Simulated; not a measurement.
# K2Li2Se2, PBE: a self-consistent calculation at fixed positions

Program: an electronic-structure code (development build), plane waves with its own PAW datasets. The cell is a known structure type with other elements put in, at an estimated volume. It was generated, and needn't be a real material. It carries a charge of -1 e.

## Input

Lengths are in Å, energies in eV and positions fractional. Keys for the starting density, mixing and convergence are left out.

```yaml
crystal:
  lattice:
    - [2.701232, 4.678667, 0.0]
    - [-2.701232, 4.678667, 0.0]
    - [0.0, 0.0, 8.872547]
  atoms:
    - { symbol: K, position: [0.0, 0.0, 0.0] }
    - { symbol: K, position: [0.0, 0.0, 0.5] }
    - { symbol: Li, position: [0.6667, 0.6666, 0.25] }
    - { symbol: Li, position: [0.3334, 0.3333, 0.75] }
    - { symbol: Se, position: [0.3333, 0.3334, 0.25] }
    - { symbol: Se, position: [0.6666, 0.6667, 0.75] }
kpoints:
  mp_grid: { grid: [4, 4, 2], shift: [0.0, 0.0, 0.0] }
magnetization:
  spin_polarized: false
scf:
  occupations: { method: fermi_dirac }
  lower_state_search: "off"
hamiltonian:
  pseudopotentials: { kind: paw }
  xc: pbe
total_charge: -1
basis:
  ecutwfc: 420
```

## Result

- Free energy: -14424.5896 eV per cell, -2404.0983 eV per atom (its zero depends on the PAW datasets)
- Energy extrapolated to zero smearing: -14424.5501 eV per cell
- Valence electrons: 57
- k-points at the start of the run: 14
- Spin: not polarised

Electrons near each atom are the smooth valence density's integral over a sphere (radii in Å: K 1.40, Li 1.40, Se 1.40). The spheres may overlap, only waves up to 11 Å⁻¹ are summed, and the values aren't ionic charges.

| Atom | Electrons |
|---|---|
| K 1 | 7.80 |
| K 2 | 7.80 |
| Li 3 | 2.35 |
| Li 4 | 2.35 |
| Se 5 | 14.91 |
| Se 6 | 14.91 |

Long-wave Fourier components of the smooth valence density, as the integral over the cell of the density times exp(-iG·r), in electrons:

| h k l | d, Å | Re | Im |
|---|---|---|---|
| 0 1 0 | 4.679 | -2.44 | 0.00 |
| 1 0 0 | 4.679 | -2.44 | 0.00 |
| 1 1 0 | 4.679 | -2.44 | 0.00 |
| 0 0 2 | 4.436 | -18.0 | 0.00 |
| 0 1 1 | 4.138 | -19.0 | 0.01 |
| 0 1 -1 | 4.138 | 19.0 | -0.01 |
| 1 0 1 | 4.138 | -19.0 | -0.01 |
| 1 0 -1 | 4.138 | 19.0 | 0.01 |
| 1 1 1 | 4.138 | 19.0 | 0.00 |
| 1 1 -1 | 4.138 | -19.0 | 0.00 |
| 0 1 2 | 3.219 | 23.9 | 0.00 |
| 0 1 -2 | 3.219 | 23.9 | 0.00 |
| 1 0 2 | 3.219 | 23.9 | 0.00 |
| 1 0 -2 | 3.219 | 23.9 | 0.00 |

This state isn't known to be the ground state.
